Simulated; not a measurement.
# Ba3Bi2Br2O5, a composed functional: a self-consistent calculation at fixed positions

Program: an electronic-structure code (development build), plane waves with its own PAW datasets. The cell is a known structure type with other elements put in, at an estimated volume. It was generated, and needn't be a real material.

## Input

Lengths are in Å, energies in eV and positions fractional. Keys for the starting density, mixing and convergence are left out.

```yaml
crystal:
  lattice:
    - [0.0, 4.301939, 0.0]
    - [4.301939, 0.0, 0.0]
    - [2.15097, 2.15097, -13.07144]
  atoms:
    - { symbol: Ba, position: [0.5, 0.5, 0.0] }
    - { symbol: Ba, position: [0.3448, 0.3448, 0.3104] }
    - { symbol: Ba, position: [0.6552, 0.6552, 0.6896] }
    - { symbol: Bi, position: [0.0794, 0.0794, 0.8412] }
    - { symbol: Bi, position: [0.9206, 0.9206, 0.1588] }
    - { symbol: Br, position: [0.2048, 0.2048, 0.5904] }
    - { symbol: Br, position: [0.7952, 0.7952, 0.4096] }
    - { symbol: O, position: [0.5896, 0.0896, 0.8208] }
    - { symbol: O, position: [0.0896, 0.5896, 0.8208] }
    - { symbol: O, position: [0.4104, 0.9104, 0.1792] }
    - { symbol: O, position: [0.9104, 0.4104, 0.1792] }
    - { symbol: O, position: [0.0, 0.0, 0.0] }
kpoints:
  mp_grid: { grid: [4, 4, 2], shift: [0.5, 0.5, 0.5] }
magnetization:
  spin_polarized: false
scf:
  occupations: { method: fermi_dirac, width: 0.0877 }
  lower_state_search: "off"
hamiltonian:
  pseudopotentials: { kind: paw }
  xc: { exchange: r2scan, correlation: pbesol }
basis:
  ecutwfc: 500
```

## Result

- Free energy: -51235.0992 eV per cell, -4269.5916 eV per atom (its zero depends on the PAW datasets)
- Energy extrapolated to zero smearing: -51235.0989 eV per cell
- Valence electrons: 104
- k-points at the start of the run: 10
- Spin: not polarised

Electrons near each atom are the smooth valence density's integral over a sphere (radii in Å: Ba 1.40, Bi 1.40, Br 1.40, O 0.95). The spheres may overlap, only waves up to 11 Å⁻¹ are summed, and the values aren't ionic charges.

| Atom | Electrons |
|---|---|
| Ba 1 | 7.31 |
| Ba 2 | 7.39 |
| Ba 3 | 7.39 |
| Bi 4 | 13.12 |
| Bi 5 | 13.12 |
| Br 6 | 6.19 |
| Br 7 | 6.19 |
| O 8 | 5.76 |
| O 9 | 5.76 |
| O 10 | 5.76 |
| O 11 | 5.76 |
| O 12 | 5.79 |

Long-wave Fourier components of the smooth valence density, as its integral over the cell times exp(-iG·r), in electrons:

| h k l | d, Å | Re | Im |
|---|---|---|---|
| 0 0 1 | 13.071 | 22.8 | 0.00 |
| 0 0 2 | 6.536 | -17.9 | 0.00 |
| 0 0 3 | 4.357 | -19.6 | 0.00 |
| 0 1 0 | 4.245 | 14.6 | 0.00 |
| 0 1 1 | 4.245 | 14.6 | 0.00 |
| 1 0 0 | 4.245 | 14.6 | 0.00 |
| 1 0 1 | 4.245 | 14.6 | 0.00 |
| 0 1 2 | 3.857 | 5.06 | 0.00 |
| 0 1 -1 | 3.857 | 5.06 | 0.00 |
| 1 0 2 | 3.857 | 5.06 | 0.00 |
| 1 0 -1 | 3.857 | 5.06 | 0.00 |
| 0 1 3 | 3.322 | -7.54 | 0.00 |
| 1 0 3 | 3.322 | -7.54 | 0.00 |
| 0 1 -2 | 3.322 | -7.54 | 0.00 |

This state isn't known to be the ground state.
